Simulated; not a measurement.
# Y7, r2SCAN: a self-consistent calculation at fixed positions

Program: an electronic-structure code (development build), plane waves with its own PAW datasets. The cell is a crystal's, with a point defect. It was generated, and needn't be a real material.

## Input

Lengths are in Å, energies in eV and positions fractional. Keys for the starting density, mixing and convergence are left out.

```yaml
crystal:
  lattice:
    - [5.303866, 3.220249, -0.108756]
    - [-3.521608, 6.415725, 0.122369]
    - [1.637733, 3.248056, 5.624831]
  atoms:
    - { symbol: "Y", position: [0.021684, 0.694154, 0.23548] }
    - { symbol: "Y", position: [0.577186, 0.93899, 0.230893] }
    - { symbol: "Y", position: [0.519039, 0.431983, 0.259226] }
    - { symbol: "Y", position: [0.478058, 0.551042, 0.716816] }
    - { symbol: "Y", position: [0.409734, 0.070626, 0.762162] }
    - { symbol: "Y", position: [0.940702, 0.316941, 0.790209] }
    - { symbol: "Y", position: [0.908517, 0.814689, 0.766987] }
kpoints:
  mp_grid: { grid: [3, 3, 3], shift: [0.5, 0.0, 0.5] }
magnetization:
  spin_polarized: false
scf:
  occupations: { method: fermi_dirac, width: 0.0344 }
  lower_state_search: "off"
hamiltonian:
  pseudopotentials: { kind: paw }
  xc: r2scan
basis:
  ecutwfc: 500
```

## Result

- Free energy: -27015.2683 eV per cell, -3859.3240 eV per atom (its zero depends on the PAW datasets)
- Energy extrapolated to zero smearing: -27015.2499 eV per cell
- Valence electrons: 77
- k-points at the start of the run: 14
- Spin: not polarised

Electrons near each atom are the smooth valence density's integral over a sphere (radii in Å: Y 1.40). The spheres may overlap, only waves up to 11 Å⁻¹ are summed, and the values aren't ionic charges.

| Atom | Electrons |
|---|---|
| Y 1 | 8.83 |
| Y 2 | 8.85 |
| Y 3 | 8.84 |
| Y 4 | 8.85 |
| Y 5 | 8.82 |
| Y 6 | 8.84 |
| Y 7 | 8.81 |

Long-wave Fourier components of the smooth valence density, as its integral over the cell times exp(-iG·r), in electrons:

| h k l | d, Å | Re | Im |
|---|---|---|---|
| 0 1 0 | 6.883 | -3.61 | 7.33 |
| 0 0 1 | 5.644 | 3.25 | 8.13 |
| 1 0 0 | 5.516 | -8.02 | 5.92 |
| 1 0 1 | 5.351 | 6.16 | 8.17 |
| 0 1 1 | 5.337 | 11.0 | 1.87 |
| 1 1 1 | 4.721 | 8.85 | -0.12 |
| 1 -1 0 | 4.576 | 1.85 | -6.77 |
| 1 1 0 | 4.076 | -3.36 | 7.25 |
| 1 -1 1 | 3.857 | -5.52 | 4.74 |
| 0 1 -1 | 3.782 | -4.07 | -2.31 |
| 0 2 1 | 3.513 | 1.96 | -1.16 |
| 0 2 0 | 3.442 | 3.96 | 5.17 |
| 1 -1 -1 | 3.313 | -0.92 | -4.12 |
| 1 1 2 | 3.291 | 5.18 | -7.53 |

This state isn't known to be the ground state.
